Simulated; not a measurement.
# In2Sb4S8Br2, r2SCAN: a self-consistent calculation at fixed positions

Program: an electronic-structure code (development build), plane waves with its own PAW datasets. The cell is a slab in vacuum. It was generated, and needn't be a real material.

## Input

Lengths are in Å, energies in eV and positions fractional. Keys for the starting density, mixing and convergence are left out.

```yaml
crystal:
  lattice:
    - [11.553093, 0.0, 0.0]
    - [-4.54031, -9.235021, 0.0]
    - [0.0, 0.0, 20.29363429]
  atoms:
    - { symbol: In, position: [0.437156, 0.096973, 0.43712653] }
    - { symbol: In, position: [0.571907, 0.868003, 0.50000903] }
    - { symbol: Sb, position: [0.253944, 0.252432, 0.58114945] }
    - { symbol: Sb, position: [0.812809, 0.633056, 0.53784256] }
    - { symbol: Sb, position: [0.941914, 0.275129, 0.49802431] }
    - { symbol: Sb, position: [0.097843, 0.684447, 0.42399737] }
    - { symbol: S, position: [0.643546, 0.058398, 0.41885056] }
    - { symbol: S, position: [0.36826, 0.892931, 0.52019834] }
    - { symbol: S, position: [0.888146, 0.48485, 0.43280184] }
    - { symbol: S, position: [0.147139, 0.462962, 0.48561141] }
    - { symbol: S, position: [0.004559, 0.117232, 0.57684854] }
    - { symbol: S, position: [0.045542, 0.778568, 0.53506691] }
    - { symbol: S, position: [0.237741, 0.132233, 0.44459692] }
    - { symbol: S, position: [0.799328, 0.828869, 0.47057301] }
    - { symbol: Br, position: [0.563988, 0.293074, 0.53270805] }
    - { symbol: Br, position: [0.489314, 0.614224, 0.56895069] }
kpoints:
  mp_grid: { grid: [2, 2, 1], shift: [0.0, 0.0, 0.0] }
magnetization:
  spin_polarized: false
scf:
  occupations: { method: fermi_dirac }
  lower_state_search: "off"
hamiltonian:
  pseudopotentials: { kind: paw }
  xc: r2scan
efield:
  axis: 3
  dipole_correction: true
basis:
  ecutwfc: 500
```

## Result

- Free energy: -50051.8962 eV per cell, -3128.2435 eV per atom (its zero depends on the PAW datasets)
- Energy extrapolated to zero smearing: -50051.8429 eV per cell
- Valence electrons: 148
- k-points at the start of the run: 4
- Spin: not polarised

Electrons near each atom are the smooth valence density's integral over a sphere (radii in Å: In 1.40, Sb 1.40, S 1.32, Br 1.40). The spheres may overlap, only waves up to 11 Å⁻¹ are summed, and the values aren't ionic charges.

| Atom | Electrons |
|---|---|
| In 1 | 11.36 |
| In 2 | 11.32 |
| Sb 3 | 12.66 |
| Sb 4 | 12.88 |
| Sb 5 | 12.92 |
| Sb 6 | 12.86 |
| S 7 | 5.22 |
| S 8 | 5.22 |
| S 9 | 5.25 |
| S 10 | 5.21 |
| S 11 | 5.13 |
| S 12 | 5.22 |
| S 13 | 5.05 |
| S 14 | 5.12 |
| Br 15 | 6.06 |
| Br 16 | 6.02 |

Long-wave Fourier components of the smooth valence density, as its integral over the cell times exp(-iG·r), in electrons:

| h k l | d, Å | Re | Im |
|---|---|---|---|
| 0 0 1 | 20.294 | -137 | -1.07 |
| 1 0 0 | 10.368 | 8.29 | -3.88 |
| 0 0 2 | 10.147 | 109 | 1.70 |
| 0 1 0 | 9.235 | 4.30 | -2.28 |
| 1 0 1 | 9.233 | -6.30 | 0.30 |
| 1 0 -1 | 9.233 | -9.05 | 3.32 |
| 1 -1 0 | 9.201 | -8.72 | -8.65 |
| 0 1 1 | 8.406 | 1.01 | -3.49 |
| 0 1 -1 | 8.406 | -8.83 | 5.94 |
| 1 -1 1 | 8.380 | 3.61 | 27.5 |
| 1 -1 -1 | 8.380 | 14.1 | -13.2 |
| 1 0 2 | 7.252 | 4.59 | 6.21 |
| 1 0 -2 | 7.252 | 7.49 | 1.11 |
| 0 1 2 | 6.830 | -4.66 | 9.97 |

This state isn't known to be the ground state.
